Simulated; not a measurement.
# K2ScF6Na, PBEsol: a self-consistent calculation at fixed positions

Program: an electronic-structure code (development build), plane waves with its own PAW datasets. The cell matches entry 4344485 of the Crystallography Open Database, at 1.015 times its volume per atom.

## Input

Lengths are in Å, energies in eV and positions fractional. Keys for the starting density, mixing and convergence are left out.

```yaml
crystal:
  lattice:
    - [0.0, 4.257388, 4.257388]
    - [4.257388, 0.0, 4.257388]
    - [4.257388, 4.257388, 0.0]
  atoms:
    - { symbol: K, position: [0.25, 0.25, 0.25] }
    - { symbol: K, position: [0.75, 0.75, 0.75] }
    - { symbol: Sc, position: [0.0, 0.0, 0.0] }
    - { symbol: F, position: [0.7658, 0.2342, 0.2342] }
    - { symbol: F, position: [0.2342, 0.7658, 0.2342] }
    - { symbol: F, position: [0.2342, 0.7658, 0.7658] }
    - { symbol: F, position: [0.7658, 0.2342, 0.7658] }
    - { symbol: F, position: [0.2342, 0.2342, 0.7658] }
    - { symbol: F, position: [0.7658, 0.7658, 0.2342] }
    - { symbol: Na, position: [0.5, 0.5, 0.5] }
kpoints:
  mp_grid: { grid: [4, 4, 4], shift: [0.0, 0.0, 0.0] }
magnetization:
  spin_polarized: false
scf:
  occupations: { method: fermi_dirac }
  lower_state_search: "off"
hamiltonian:
  pseudopotentials: { kind: paw }
  xc: pbesol
total_charge: -1
basis:
  ecutwfc: 420
```

## Result

- Free energy: -11429.4451 eV per cell, -1142.9445 eV per atom (its zero depends on the PAW datasets)
- Energy extrapolated to zero smearing: -11429.3628 eV per cell
- Valence electrons: 81
- k-points at the start of the run: 8
- Spin: not polarised

Electrons near each atom are the smooth valence density's integral over a sphere (radii in Å: K 1.40, Sc 1.40, F 0.96, Na 1.40). The spheres may overlap, only waves up to 11 Å⁻¹ are summed, and the values aren't ionic charges.

| Atom | Electrons |
|---|---|
| K 1 | 7.83 |
| K 2 | 7.83 |
| Sc 3 | 10.59 |
| F 4 | 6.73 |
| F 5 | 6.73 |
| F 6 | 6.73 |
| F 7 | 6.73 |
| F 8 | 6.73 |
| F 9 | 6.73 |
| Na 10 | 8.54 |

Long-wave Fourier components of the smooth valence density, as its integral over the cell times exp(-iG·r), in electrons:

| h k l | d, Å | Re | Im |
|---|---|---|---|
| 0 0 1 | 4.916 | 4.61 | 0.00 |
| 0 1 0 | 4.916 | 4.61 | 0.00 |
| 1 0 0 | 4.916 | 4.61 | 0.00 |
| 1 1 1 | 4.916 | 4.61 | 0.00 |
| 0 1 1 | 4.257 | 15.5 | 0.00 |
| 1 0 1 | 4.257 | 15.5 | 0.00 |
| 1 1 0 | 4.257 | 15.5 | 0.00 |
| 0 1 -1 | 3.010 | 12.5 | 0.00 |
| 1 0 -1 | 3.010 | 12.5 | 0.00 |
| 1 1 2 | 3.010 | 12.5 | 0.00 |
| 1 2 1 | 3.010 | 12.5 | 0.00 |
| 1 -1 0 | 3.010 | 12.5 | 0.00 |
| 2 1 1 | 3.010 | 12.5 | 0.00 |
| 0 1 2 | 2.567 | -1.63 | 0.00 |

This state isn't known to be the ground state.
